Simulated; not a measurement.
# NaBa2ReO6, PBE: a self-consistent calculation at fixed positions

Program: an electronic-structure code (development build), plane waves with its own PAW datasets. The cell is a slab in vacuum. It was generated, and needn't be a real material.

## Input

Lengths are in Å, energies in eV and positions fractional. Keys for the starting density, mixing and convergence are left out.

```yaml
crystal:
  lattice:
    - [6.014194, 0.0, 0.0]
    - [-2.995548, -5.254637, 0.0]
    - [0.0, 0.0, 18.19141641]
  atoms:
    - { symbol: Na, position: [0.293983, 0.703886, 0.52351446] }
    - { symbol: Ba, position: [0.632867, 0.374279, 0.46573014] }
    - { symbol: Ba, position: [0.974415, 0.048058, 0.59654547] }
    - { symbol: Re, position: [0.958994, 0.042197, 0.39707645] }
    - { symbol: O, position: [0.111471, 0.893909, 0.45887313] }
    - { symbol: O, position: [0.121554, 0.335036, 0.45136412] }
    - { symbol: O, position: [0.478794, 0.515483, 0.59957331] }
    - { symbol: O, position: [0.481153, 0.056618, 0.60059894] }
    - { symbol: O, position: [0.930968, 0.523653, 0.60292355] }
    - { symbol: O, position: [0.669273, 0.895088, 0.45238974] }
kpoints:
  mp_grid: { grid: [4, 4, 1], shift: [0.0, 0.0, 0.0] }
magnetization:
  spin_polarized: false
scf:
  occupations: { method: fermi_dirac }
hamiltonian:
  pseudopotentials: { kind: paw }
  xc: pbe
basis:
  ecutwfc: 420
```

## Result

- Free energy: -27651.8744 eV per cell, -2765.1874 eV per atom (its zero depends on the PAW datasets)
- Energy extrapolated to zero smearing: -27651.6206 eV per cell
- Valence electrons: 80
- k-points at the start of the run: 10
- Spin: not polarised

Electrons near each atom are the smooth valence density's integral over a sphere (radii in Å: Na 1.40, Ba 1.40, Re 1.40, O 0.95). The spheres may overlap, only waves up to 11 Å⁻¹ are summed, and the values aren't ionic charges.

| Atom | Electrons |
|---|---|
| Na 1 | 8.49 |
| Ba 2 | 7.32 |
| Ba 3 | 7.28 |
| Re 4 | 14.18 |
| O 5 | 5.58 |
| O 6 | 5.65 |
| O 7 | 5.31 |
| O 8 | 5.31 |
| O 9 | 5.30 |
| O 10 | 5.65 |

Long-wave Fourier components of the smooth valence density, as its integral over the cell times exp(-iG·r), in electrons:

| h k l | d, Å | Re | Im |
|---|---|---|---|
| 0 0 1 | 18.191 | -69.3 | 1.61 |
| 0 0 2 | 9.096 | 42.7 | -1.32 |
| 0 0 3 | 6.064 | -12.3 | -1.98 |
| 0 1 0 | 5.255 | 10.8 | -0.61 |
| 1 0 0 | 5.225 | 10.8 | -0.37 |
| 1 -1 0 | 5.215 | 7.97 | 7.56 |
| 0 1 1 | 5.048 | -10.4 | -8.43 |
| 0 1 -1 | 5.048 | -6.33 | 7.30 |
| 1 0 1 | 5.022 | -6.18 | -6.30 |
| 1 0 -1 | 5.022 | -10.3 | 9.13 |
| 1 -1 1 | 5.013 | -1.06 | -13.8 |
| 1 -1 -1 | 5.013 | -10.0 | 0.78 |
| 0 1 2 | 4.550 | 5.95 | 15.7 |
| 0 1 -2 | 4.550 | -1.20 | -8.92 |

This state isn't known to be the ground state.
